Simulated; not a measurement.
# Tl2I6NaMo, a composed functional: a self-consistent calculation at fixed positions

Program: an electronic-structure code (development build), plane waves with its own PAW datasets. The cell is a known structure type with other elements put in, at an estimated volume. It was generated, and needn't be a real material.

## Input

Lengths are in Å, energies in eV and positions fractional. Keys for the starting density, mixing and convergence are left out.

```yaml
crystal:
  lattice:
    - [0.0, 5.671785, 5.671785]
    - [5.671785, 0.0, 5.671785]
    - [5.671785, 5.671785, 0.0]
  atoms:
    - { symbol: Tl, position: [0.25, 0.25, 0.25] }
    - { symbol: Tl, position: [0.75, 0.75, 0.75] }
    - { symbol: I, position: [0.765, 0.235, 0.235] }
    - { symbol: I, position: [0.235, 0.765, 0.235] }
    - { symbol: I, position: [0.235, 0.765, 0.765] }
    - { symbol: I, position: [0.765, 0.235, 0.765] }
    - { symbol: I, position: [0.235, 0.235, 0.765] }
    - { symbol: I, position: [0.765, 0.765, 0.235] }
    - { symbol: Na, position: [0.5, 0.5, 0.5] }
    - { symbol: Mo, position: [0.0, 0.0, 0.0] }
kpoints:
  mp_grid: { grid: [3, 3, 3], shift: [0.0, 0.0, 0.0] }
magnetization:
  spin_polarized: false
scf:
  occupations: { method: fermi_dirac, width: 0.0149 }
  lower_state_search: "off"
hamiltonian:
  pseudopotentials: { kind: paw }
  xc: { exchange: r2scan, correlation: pbesol }
basis:
  ecutwfc: 500
```

## Result

- Free energy: -74642.9426 eV per cell, -7464.2943 eV per atom (its zero depends on the PAW datasets)
- Energy extrapolated to zero smearing: -74642.9381 eV per cell
- Valence electrons: 151
- k-points at the start of the run: 4
- Spin: not polarised

Electrons near each atom are the smooth valence density's integral over a sphere (radii in Å: Tl 1.40, I 1.40, Na 1.40, Mo 1.40). The spheres may overlap, only waves up to 11 Å⁻¹ are summed, and the values aren't ionic charges.

| Atom | Electrons |
|---|---|
| Tl 1 | 11.07 |
| Tl 2 | 11.07 |
| I 3 | 15.19 |
| I 4 | 15.19 |
| I 5 | 15.19 |
| I 6 | 15.19 |
| I 7 | 15.19 |
| I 8 | 15.19 |
| Na 9 | 8.29 |
| Mo 10 | 12.65 |

Long-wave Fourier components of the smooth valence density, as its integral over the cell times exp(-iG·r), in electrons:

| h k l | d, Å | Re | Im |
|---|---|---|---|
| 0 0 1 | 6.549 | 12.4 | 0.00 |
| 0 1 0 | 6.549 | 12.4 | 0.00 |
| 1 0 0 | 6.549 | 12.4 | 0.00 |
| 1 1 1 | 6.549 | 12.4 | 0.00 |
| 0 1 1 | 5.672 | 27.9 | 0.00 |
| 1 0 1 | 5.672 | 27.9 | 0.00 |
| 1 1 0 | 5.672 | 27.9 | 0.00 |
| 0 1 -1 | 4.011 | 10.4 | 0.00 |
| 1 0 -1 | 4.011 | 10.4 | 0.00 |
| 1 1 2 | 4.011 | 10.4 | 0.00 |
| 1 2 1 | 4.011 | 10.4 | 0.00 |
| 1 -1 0 | 4.011 | 10.4 | 0.00 |
| 2 1 1 | 4.011 | 10.4 | 0.00 |
| 0 1 2 | 3.420 | -0.28 | 0.00 |

This state isn't known to be the ground state.
